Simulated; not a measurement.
# PdTl2Cl6, BLYP: a self-consistent calculation at fixed positions

Program: an electronic-structure code (development build), plane waves with its own PAW datasets. The cell is a known structure type with other elements put in, then strained and with its atoms displaced. It was generated, and needn't be a real material.

## Input

Lengths are in Å, energies in eV and positions fractional. Keys for the starting density, mixing and convergence are left out.

```yaml
crystal:
  lattice:
    - [0.112158, 4.846962, 4.803935]
    - [4.984187, 0.016956, 4.899137]
    - [4.900218, 4.858195, 0.100925]
  atoms:
    - { symbol: Pd, position: [0.009691, 0.973369, 0.014223] }
    - { symbol: Tl, position: [0.304705, 0.249108, 0.243713] }
    - { symbol: Tl, position: [0.771148, 0.712386, 0.802237] }
    - { symbol: Cl, position: [0.764996, 0.261569, 0.254259] }
    - { symbol: Cl, position: [0.197978, 0.785678, 0.269106] }
    - { symbol: Cl, position: [0.244433, 0.753374, 0.745978] }
    - { symbol: Cl, position: [0.794538, 0.19958, 0.775583] }
    - { symbol: Cl, position: [0.157448, 0.244091, 0.817053] }
    - { symbol: Cl, position: [0.762842, 0.769066, 0.245315] }
kpoints:
  mp_grid: { grid: [3, 3, 3], shift: [0.5, 0.5, 0.5] }
magnetization:
  spin_polarized: false
scf:
  occupations: { method: fermi_dirac }
  lower_state_search: "off"
hamiltonian:
  pseudopotentials: { kind: paw }
  xc: blyp
basis:
  ecutwfc: 420
```

## Result

- Free energy: -36443.3357 eV per cell, -4049.2595 eV per atom (its zero depends on the PAW datasets)
- Energy extrapolated to zero smearing: -36443.3144 eV per cell
- Valence electrons: 86
- k-points at the start of the run: 14
- Spin: not polarised

Electrons near each atom are the smooth valence density's integral over a sphere (radii in Å: Pd 1.40, Tl 1.40, Cl 1.28). The spheres may overlap, only waves up to 11 Å⁻¹ are summed, and the values aren't ionic charges.

| Atom | Electrons |
|---|---|
| Pd 1 | 18.00 |
| Tl 2 | 11.11 |
| Tl 3 | 11.13 |
| Cl 4 | 6.12 |
| Cl 5 | 6.31 |
| Cl 6 | 6.15 |
| Cl 7 | 6.30 |
| Cl 8 | 6.45 |
| Cl 9 | 6.33 |

Long-wave Fourier components of the smooth valence density, as its integral over the cell times exp(-iG·r), in electrons:

| h k l | d, Å | Re | Im |
|---|---|---|---|
| 1 1 1 | 5.680 | 17.7 | 0.11 |
| 0 1 0 | 5.654 | 16.6 | 2.40 |
| 0 0 1 | 5.525 | 21.6 | -2.47 |
| 1 0 0 | 5.508 | 21.0 | 0.62 |
| 0 1 1 | 4.883 | 5.16 | -1.30 |
| 1 0 1 | 4.844 | 7.62 | 6.50 |
| 1 1 0 | 4.798 | 7.32 | 1.69 |
| 1 2 1 | 3.494 | 19.7 | 1.22 |
| 1 1 2 | 3.449 | 18.6 | -6.13 |
| 1 -1 0 | 3.429 | 19.4 | -6.05 |
| 2 1 1 | 3.411 | 19.4 | -10.3 |
| 0 1 -1 | 3.407 | 19.1 | 4.02 |
| 1 0 -1 | 3.355 | 20.4 | -2.49 |
| 1 2 2 | 2.976 | 11.9 | 0.93 |

This state isn't known to be the ground state.
